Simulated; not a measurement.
# Au2In4, PBEsol: a self-consistent calculation at fixed positions

Program: an electronic-structure code (development build), plane waves with its own PAW datasets. The cell is a known structure type with other elements put in, then strained and with its atoms displaced. It was generated, and needn't be a real material.

## Input

Lengths are in Å, energies in eV and positions fractional. Keys for the starting density, mixing and convergence are left out.

```yaml
crystal:
  lattice:
    - [-0.179082, 5.689175, 0.062665]
    - [7.059015, -3.065445, 0.08179]
    - [2.913087, -0.167061, -6.118016]
  atoms:
    - { symbol: Au, position: [0.898183, 0.654698, 0.614496] }
    - { symbol: Au, position: [0.193717, 0.438258, 0.343636] }
    - { symbol: In, position: [0.073142, 0.250052, 0.870468] }
    - { symbol: In, position: [0.858203, 0.732121, 0.143786] }
    - { symbol: In, position: [0.531076, 0.056917, 0.690189] }
    - { symbol: In, position: [0.495567, 0.983634, 0.201568] }
kpoints:
  mp_grid: { grid: [4, 3, 3], shift: [0.0, 0.5, 0.5] }
magnetization:
  spin_polarized: false
scf:
  occupations: { method: methfessel_paxton, width: 0.079 }
  lower_state_search: "off"
hamiltonian:
  pseudopotentials: { kind: paw }
  xc: pbesol
basis:
  ecutwfc: 420
```

## Result

- Free energy: -48111.3432 eV per cell, -8018.5572 eV per atom (its zero depends on the PAW datasets)
- Energy extrapolated to zero smearing: -48111.3428 eV per cell
- Valence electrons: 90
- k-points at the start of the run: 19
- Spin: not polarised

Electrons near each atom are the smooth valence density's integral over a sphere (radii in Å: Au 1.40, In 1.40). The spheres may overlap, only waves up to 11 Å⁻¹ are summed, and the values aren't ionic charges.

| Atom | Electrons |
|---|---|
| Au 1 | 17.61 |
| Au 2 | 17.60 |
| In 3 | 11.23 |
| In 4 | 11.22 |
| In 5 | 11.22 |
| In 6 | 11.24 |

Long-wave Fourier components of the smooth valence density, as its integral over the cell times exp(-iG·r), in electrons:

| h k l | d, Å | Re | Im |
|---|---|---|---|
| 0 1 0 | 6.336 | -4.95 | 4.79 |
| 0 0 1 | 6.163 | -8.35 | -3.85 |
| 0 1 1 | 5.770 | 21.0 | 0.81 |
| 1 -1 0 | 5.277 | -7.60 | 1.02 |
| 1 0 0 | 5.094 | 13.7 | -0.26 |
| 1 -1 -1 | 4.460 | -5.87 | 7.43 |
| 1 0 1 | 4.239 | -12.1 | 7.46 |
| 0 1 -1 | 3.716 | 6.78 | -10.5 |
| 1 0 -1 | 3.674 | 8.15 | -3.17 |
| 1 -1 1 | 3.671 | 18.1 | 3.21 |
| 1 -2 -1 | 3.621 | 19.0 | 4.94 |
| 1 -2 0 | 3.469 | -46.3 | -9.22 |
| 0 2 1 | 3.459 | 8.68 | -7.09 |
| 1 1 1 | 3.392 | 16.3 | -9.38 |

This state isn't known to be the ground state.
